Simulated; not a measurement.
# Bi2Er6Zr, a composed functional: a self-consistent calculation at fixed positions

Program: an electronic-structure code (development build), plane waves with its own PAW datasets. The cell is disordered. It was generated, and needn't be a real material.

## Input

Lengths are in Å, energies in eV and positions fractional. Keys for the starting density, mixing and convergence are left out.

```yaml
crystal:
  lattice:
    - [6.064893, -0.36482, 0.227401]
    - [-0.097542, 7.547958, 0.333164]
    - [0.422251, -0.48553, 5.741972]
  atoms:
    - { symbol: Bi, position: [0.893845, 0.578203, 0.823262] }
    - { symbol: Bi, position: [0.227188, 0.43959, 0.537895] }
    - { symbol: Er, position: [0.5872, 0.27055, 0.869471] }
    - { symbol: Er, position: [0.43109, 0.123205, 0.377382] }
    - { symbol: Er, position: [0.171626, 0.0029, 0.831085] }
    - { symbol: Er, position: [0.945487, 0.233499, 0.256904] }
    - { symbol: Er, position: [0.3466, 0.630962, 0.935377] }
    - { symbol: Er, position: [0.705548, 0.896902, 0.03495] }
    - { symbol: Zr, position: [0.799241, 0.844589, 0.517995] }
kpoints:
  mp_grid: { grid: [3, 3, 3], shift: [0.5, 0.0, 0.0] }
magnetization:
  spin_polarized: false
scf:
  occupations: { method: fermi_dirac }
  lower_state_search: "off"
hamiltonian:
  pseudopotentials: { kind: paw }
  xc: { exchange: { slater: 0.28, b88: 0.72 }, correlation: vwn5 }
basis:
  ecutwfc: 420
```

## Result

- Free energy: -101645.6950 eV per cell, -11293.9661 eV per atom (its zero depends on the PAW datasets)
- Energy extrapolated to zero smearing: -101644.2262 eV per cell
- Valence electrons: 174
- k-points at the start of the run: 14
- Spin: not polarised

Electrons near each atom are the smooth valence density's integral over a sphere (radii in Å: Bi 1.40, Er 1.40, Zr 1.40). The spheres may overlap, only waves up to 11 Å⁻¹ are summed, and the values aren't ionic charges.

| Atom | Electrons |
|---|---|
| Bi 1 | 13.26 |
| Bi 2 | 13.21 |
| Er 3 | 20.21 |
| Er 4 | 20.27 |
| Er 5 | 20.19 |
| Er 6 | 20.18 |
| Er 7 | 20.24 |
| Er 8 | 20.41 |
| Zr 9 | 10.05 |

Long-wave Fourier components of the smooth valence density, as its integral over the cell times exp(-iG·r), in electrons:

| h k l | d, Å | Re | Im |
|---|---|---|---|
| 0 1 0 | 7.533 | 18.5 | -17.6 |
| 1 0 0 | 6.026 | -8.60 | -1.16 |
| 0 0 1 | 5.736 | 28.2 | 16.7 |
| 1 -1 0 | 4.867 | 0.01 | 6.24 |
| 0 1 -1 | 4.638 | 22.4 | 35.2 |
| 1 1 0 | 4.559 | -8.13 | 15.7 |
| 0 1 1 | 4.492 | -19.0 | 3.98 |
| 1 0 1 | 4.410 | 2.99 | 8.84 |
| 1 0 -1 | 3.939 | -21.3 | 15.9 |
| 1 -1 1 | 3.936 | 27.1 | 12.8 |
| 0 2 0 | 3.766 | -2.02 | -11.4 |
| 1 1 1 | 3.688 | 20.9 | 12.3 |
| 1 -1 -1 | 3.521 | -34.7 | 2.36 |
| 1 1 -1 | 3.461 | 34.6 | -20.5 |

This state isn't known to be the ground state.
